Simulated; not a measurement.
# Pr2Co2SiC, a composed functional: a self-consistent calculation at fixed positions

Program: an electronic-structure code (development build), plane waves with its own PAW datasets. The cell matches entry 4338730 of the Crystallography Open Database, at 1.040 times its volume per atom.

## Input

Lengths are in Å, energies in eV and positions fractional. Keys for the starting density, mixing and convergence are left out.

```yaml
crystal:
  lattice:
    - [-2.027375, 3.092853, 4.552946]
    - [4.054751, 0.0, 0.0]
    - [2.027375, 3.092853, -4.552946]
  atoms:
    - { symbol: Pr, position: [0.30991, 0.80991, 0.69009] }
    - { symbol: Pr, position: [0.69009, 0.19009, 0.30991] }
    - { symbol: Co, position: [0.7956, 0.5, 0.7956] }
    - { symbol: Co, position: [0.2044, 0.5, 0.2044] }
    - { symbol: Si, position: [0.0, 0.0, 0.0] }
    - { symbol: C, position: [0.5, 0.5, 0.5] }
kpoints:
  mp_grid: { grid: [4, 5, 4], shift: [0.0, 0.5, 0.0] }
magnetization:
  spin_polarized: false
scf:
  occupations: { method: fermi_dirac }
  lower_state_search: "off"
hamiltonian:
  pseudopotentials: { kind: paw }
  xc: { exchange: { pbe: 0.58, rpbe: 0.42 }, correlation: pbe }
basis:
  ecutwfc: 420
```

## Result

- Free energy: -25024.0401 eV per cell, -4170.6733 eV per atom (its zero depends on the PAW datasets)
- Energy extrapolated to zero smearing: -25023.5539 eV per cell
- Valence electrons: 68
- k-points at the start of the run: 27
- Spin: not polarised

Electrons near each atom are the smooth valence density's integral over a sphere (radii in Å: Pr 1.40, Co 1.39, Si 1.40, C 1.06). The spheres may overlap, only waves up to 11 Å⁻¹ are summed, and the values aren't ionic charges.

| Atom | Electrons |
|---|---|
| Pr 1 | 10.40 |
| Pr 2 | 10.40 |
| Co 3 | 17.10 |
| Co 4 | 17.10 |
| Si 5 | 3.40 |
| C 6 | 3.85 |

Long-wave Fourier components of the smooth valence density, as its integral over the cell times exp(-iG·r), in electrons:

| h k l | d, Å | Re | Im |
|---|---|---|---|
| 0 0 1 | 5.117 | 0.96 | 0.00 |
| 1 0 0 | 5.117 | 0.96 | 0.00 |
| 1 0 -1 | 4.553 | 22.6 | 0.00 |
| 1 -1 -1 | 3.704 | -23.5 | 0.00 |
| 0 1 0 | 3.704 | -23.5 | 0.00 |
| 0 1 1 | 3.391 | -16.5 | 0.00 |
| 1 -1 0 | 3.391 | -16.5 | 0.00 |
| 1 0 1 | 3.093 | -6.23 | 0.00 |
| 1 0 -2 | 2.725 | 14.1 | 0.00 |
| 2 0 -1 | 2.725 | 14.1 | 0.00 |
| 1 -1 -2 | 2.720 | 3.15 | 0.00 |
| 2 -1 -1 | 2.720 | 3.15 | 0.00 |
| 0 1 -1 | 2.720 | 3.15 | 0.00 |
| 1 1 0 | 2.720 | 3.15 | 0.00 |

This state isn't known to be the ground state.
